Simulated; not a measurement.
# Ca2Cr2O8, r2SCAN: a self-consistent calculation at fixed positions

Program: an electronic-structure code (development build), plane waves with its own PAW datasets. The cell is strained, with displaced atoms. It was generated, and needn't be a real material.

## Input

Lengths are in Å, energies in eV and positions fractional. Keys for the starting density, mixing and convergence are left out.

```yaml
crystal:
  lattice:
    - [-3.701018, 3.663056, 3.227944]
    - [3.674454, -3.664777, 3.199534]
    - [3.694613, 3.658372, -3.229912]
  atoms:
    - { symbol: Ca, position: [0.99828, 0.000829, 0.004774] }
    - { symbol: Ca, position: [0.746676, 0.24832, 0.495532] }
    - { symbol: Cr, position: [0.502647, 0.498975, 0.999293] }
    - { symbol: Cr, position: [0.252127, 0.748281, 0.500269] }
    - { symbol: O, position: [0.502934, 0.33788, 0.169162] }
    - { symbol: O, position: [0.092484, 0.418984, 0.332702] }
    - { symbol: O, position: [0.162832, 0.336511, 0.826403] }
    - { symbol: O, position: [0.093729, 0.757682, 0.670106] }
    - { symbol: O, position: [0.232325, 0.90137, 0.326712] }
    - { symbol: O, position: [0.661749, 0.494265, 0.826885] }
    - { symbol: O, position: [0.579979, 0.910568, 0.665769] }
    - { symbol: O, position: [0.660144, 0.83315, 0.172033] }
kpoints:
  mp_grid: { grid: [4, 4, 4], shift: [0.0, 0.0, 0.0] }
magnetization:
  spin_polarized: false
scf:
  occupations: { method: gaussian, width: 0.0321 }
  lower_state_search: "off"
hamiltonian:
  pseudopotentials: { kind: paw }
  xc: r2scan
basis:
  ecutwfc: 500
```

## Result

- Free energy: -14966.4922 eV per cell, -1247.2077 eV per atom (its zero depends on the PAW datasets)
- Energy extrapolated to zero smearing: -14966.4922 eV per cell
- Valence electrons: 96
- k-points at the start of the run: 36
- Spin: not polarised

Electrons near each atom are the smooth valence density's integral over a sphere (radii in Å: Ca 1.40, Cr 1.40, O 0.95). The spheres may overlap, only waves up to 11 Å⁻¹ are summed, and the values aren't ionic charges.

| Atom | Electrons |
|---|---|
| Ca 1 | 8.37 |
| Ca 2 | 8.37 |
| Cr 3 | 16.99 |
| Cr 4 | 17.50 |
| O 5 | 5.77 |
| O 6 | 5.78 |
| O 7 | 5.71 |
| O 8 | 5.76 |
| O 9 | 5.78 |
| O 10 | 5.75 |
| O 11 | 5.79 |
| O 12 | 5.74 |

Long-wave Fourier components of the smooth valence density, as the integral over the cell of the density times exp(-iG·r), in electrons:

| h k l | d, Å | Re | Im |
|---|---|---|---|
| 1 -1 0 | 5.198 | -0.11 | 0.48 |
| 0 0 1 | 5.189 | -0.36 | -0.35 |
| 1 0 -1 | 4.864 | -7.40 | 8.17 |
| 0 1 -1 | 4.832 | -7.42 | -7.48 |
| 1 0 0 | 4.829 | -7.70 | -7.83 |
| 0 1 0 | 4.824 | -7.84 | 7.92 |
| 1 -1 -1 | 3.684 | 42.6 | -0.40 |
| 1 -1 1 | 3.661 | 42.5 | -0.81 |
| 1 1 -1 | 3.214 | -0.91 | 0.08 |
| 2 -1 -1 | 2.940 | -10.5 | -10.3 |
| 1 0 -2 | 2.937 | -10.6 | -10.5 |
| 2 -1 0 | 2.926 | -10.6 | 11.4 |
| 0 1 -2 | 2.924 | -10.8 | 11.2 |
| 1 -2 0 | 2.923 | -10.9 | 11.7 |

This state isn't known to be the ground state. Spin polarisation was switched off, and a magnetic state may lie much lower.
